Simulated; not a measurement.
# Hg12S8Cl8, r2SCAN: a self-consistent calculation at fixed positions

Program: an electronic-structure code (development build), plane waves with its own PAW datasets. The cell is a slab in vacuum. It was generated, and needn't be a real material.

## Input

Lengths are in Å, energies in eV and positions fractional. Keys for the starting density, mixing and convergence are left out.

```yaml
crystal:
  lattice:
    - [7.924472, 0.0, 0.0]
    - [-2.985122, -7.535436, 0.0]
    - [0.0, 0.0, 25.766875]
  atoms:
    - { symbol: Hg, position: [0.269374, 0.97772, 0.165728] }
    - { symbol: Hg, position: [0.713502, 0.474858, 0.416521] }
    - { symbol: Hg, position: [0.674439, 0.500123, 0.130337] }
    - { symbol: Hg, position: [0.153317, 0.076154, 0.388604] }
    - { symbol: Hg, position: [0.77683, 0.884467, 0.233685] }
    - { symbol: Hg, position: [0.278149, 0.445459, 0.467442] }
    - { symbol: Hg, position: [0.580566, 0.06354, 0.059983] }
    - { symbol: Hg, position: [0.078146, 0.67093, 0.337162] }
    - { symbol: Hg, position: [0.998564, 0.21497, 0.145675] }
    - { symbol: Hg, position: [0.463097, 0.846258, 0.409212] }
    - { symbol: Hg, position: [0.165688, 0.923638, 0.029631] }
    - { symbol: Hg, position: [0.582854, 0.463022, 0.28504] }
    - { symbol: S, position: [0.077951, 0.155804, 0.229824] }
    - { symbol: S, position: [0.569711, 0.706802, 0.49316] }
    - { symbol: S, position: [0.822885, 0.338127, 0.079739] }
    - { symbol: S, position: [0.284833, 0.899265, 0.330264] }
    - { symbol: S, position: [0.301027, 0.784993, 0.082691] }
    - { symbol: S, position: [0.861451, 0.379436, 0.352257] }
    - { symbol: S, position: [0.471854, 0.57746, 0.207909] }
    - { symbol: S, position: [0.010416, 0.154873, 0.470748] }
    - { symbol: Cl, position: [0.829792, 0.868341, 0.070836] }
    - { symbol: Cl, position: [0.314441, 0.406828, 0.338686] }
    - { symbol: Cl, position: [0.595703, 0.137332, 0.199323] }
    - { symbol: Cl, position: [0.032243, 0.671785, 0.469298] }
    - { symbol: Cl, position: [0.343388, 0.31325, 0.098179] }
    - { symbol: Cl, position: [0.796521, 0.86918, 0.345154] }
    - { symbol: Cl, position: [0.017498, 0.636402, 0.217226] }
    - { symbol: Cl, position: [0.546081, 0.212769, 0.46811] }
kpoints:
  mp_grid: { grid: [3, 3, 1], shift: [0.0, 0.5, 0.0] }
magnetization:
  spin_polarized: false
scf:
  occupations: { method: fermi_dirac, width: 0.0518 }
  lower_state_search: "off"
hamiltonian:
  pseudopotentials: { kind: paw }
  xc: r2scan
basis:
  ecutwfc: 500
```

## Result

- Free energy: -181852.6548 eV per cell, -6494.7377 eV per atom (its zero depends on the PAW datasets)
- Energy extrapolated to zero smearing: -181852.5937 eV per cell
- Valence electrons: 344
- k-points at the start of the run: 5
- Spin: not polarised

Electrons near each atom are the smooth valence density's integral over a sphere (radii in Å: Hg 1.40, S 1.32, Cl 1.28). The spheres may overlap, only waves up to 11 Å⁻¹ are summed, and the values aren't ionic charges.

| Atom | Electrons |
|---|---|
| Hg 1 | 18.34 |
| Hg 2 | 18.56 |
| Hg 3 | 18.43 |
| Hg 4 | 18.44 |
| Hg 5 | 18.36 |
| Hg 6 | 18.45 |
| Hg 7 | 18.51 |
| Hg 8 | 19.03 |
| Hg 9 | 18.51 |
| Hg 10 | 18.37 |
| Hg 11 | 18.57 |
| Hg 12 | 18.46 |
| S 13 | 5.15 |
| S 14 | 4.98 |
| S 15 | 5.28 |
| S 16 | 5.85 |
| S 17 | 5.24 |
| S 18 | 5.30 |
| S 19 | 5.06 |
| S 20 | 5.02 |
| Cl 21 | 6.14 |
| Cl 22 | 6.22 |
| Cl 23 | 6.16 |
| Cl 24 | 6.12 |
| Cl 25 | 6.19 |
| Cl 26 | 6.15 |
| Cl 27 | 6.12 |
| Cl 28 | 6.18 |

Long-wave Fourier components of the smooth valence density, as its integral over the cell times exp(-iG·r), in electrons:

| h k l | d, Å | Re | Im |
|---|---|---|---|
| 0 0 1 | 25.767 | -18.9 | -215 |
| 0 0 2 | 12.883 | 13.7 | 5.33 |
| 0 0 3 | 8.589 | -17.8 | -98.8 |
| 0 1 0 | 7.535 | 13.2 | 6.06 |
| 1 0 0 | 7.367 | -7.30 | -8.38 |
| 0 1 1 | 7.232 | 57.8 | -17.3 |
| 0 1 -1 | 7.232 | 46.1 | -7.80 |
| 1 0 1 | 7.084 | 12.1 | 14.1 |
| 1 0 -1 | 7.084 | -1.75 | 14.8 |
| 1 -1 0 | 6.628 | 16.2 | -41.1 |
| 0 1 2 | 6.505 | -17.9 | -41.3 |
| 0 1 -2 | 6.505 | 36.9 | 23.4 |
| 0 0 4 | 6.442 | -30.7 | 18.3 |
| 1 -1 1 | 6.419 | -42.8 | -35.9 |

This state isn't known to be the ground state.
